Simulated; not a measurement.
# K2OsBr6, PBE: a self-consistent calculation at fixed positions

Program: an electronic-structure code (development build), plane waves with its own PAW datasets. The cell is a slab in vacuum. It was generated, and needn't be a real material.

## Input

Lengths are in Å, energies in eV and positions fractional. Keys for the starting density, mixing and convergence are left out.

```yaml
crystal:
  lattice:
    - [7.345669, 0.0, 0.0]
    - [0.07412, 7.398227, 0.0]
    - [0.0, 0.0, 12.582298]
  atoms:
    - { symbol: K, position: [0.126974, 0.3754, 0.108073] }
    - { symbol: K, position: [0.62302, 0.890124, 0.106311] }
    - { symbol: Os, position: [0.591472, 0.394921, 0.320694] }
    - { symbol: Br, position: [0.131996, 0.886221, 0.107722] }
    - { symbol: Br, position: [0.854028, 0.607408, 0.331426] }
    - { symbol: Br, position: [0.619329, 0.386535, 0.124047] }
    - { symbol: Br, position: [0.350317, 0.150574, 0.331095] }
    - { symbol: Br, position: [0.341624, 0.620811, 0.325089] }
    - { symbol: Br, position: [0.8417, 0.122534, 0.327443] }
kpoints:
  mp_grid: { grid: [3, 3, 1], shift: [0.0, 0.0, 0.0] }
magnetization:
  spin_polarized: false
scf:
  occupations: { method: fermi_dirac, width: 0.0218 }
  lower_state_search: "off"
hamiltonian:
  pseudopotentials: { kind: paw }
  xc: pbe
basis:
  ecutwfc: 420
```

## Result

- Free energy: -31164.4488 eV per cell, -3462.7165 eV per atom (its zero depends on the PAW datasets)
- Energy extrapolated to zero smearing: -31164.4278 eV per cell
- Valence electrons: 76
- k-points at the start of the run: 5
- Spin: not polarised

Electrons near each atom are the smooth valence density's integral over a sphere (radii in Å: K 1.40, Os 1.40, Br 1.40). The spheres may overlap, only waves up to 11 Å⁻¹ are summed, and the values aren't ionic charges.

| Atom | Electrons |
|---|---|
| K 1 | 7.77 |
| K 2 | 7.77 |
| Os 3 | 14.51 |
| Br 4 | 6.02 |
| Br 5 | 6.02 |
| Br 6 | 6.08 |
| Br 7 | 6.02 |
| Br 8 | 6.04 |
| Br 9 | 5.98 |

Long-wave Fourier components of the smooth valence density, as its integral over the cell times exp(-iG·r), in electrons:

| h k l | d, Å | Re | Im |
|---|---|---|---|
| 0 0 1 | 12.582 | 3.82 | -57.1 |
| 0 1 0 | 7.398 | -11.7 | -10.3 |
| 1 0 0 | 7.345 | -12.1 | 7.01 |
| 0 1 1 | 6.378 | -3.27 | 15.2 |
| 0 1 -1 | 6.378 | 15.3 | -6.57 |
| 1 0 1 | 6.343 | 11.5 | 6.83 |
| 1 0 -1 | 6.343 | -1.74 | -14.9 |
| 0 0 2 | 6.291 | -16.7 | 3.60 |
| 1 1 0 | 5.239 | 9.42 | 2.12 |
| 1 -1 0 | 5.187 | 4.03 | -8.65 |
| 1 1 1 | 4.836 | -5.91 | -10.5 |
| 1 1 -1 | 4.836 | -9.67 | 8.46 |
| 1 -1 1 | 4.795 | -10.2 | 4.48 |
| 1 -1 -1 | 4.795 | 6.82 | 11.6 |

This state isn't known to be the ground state.
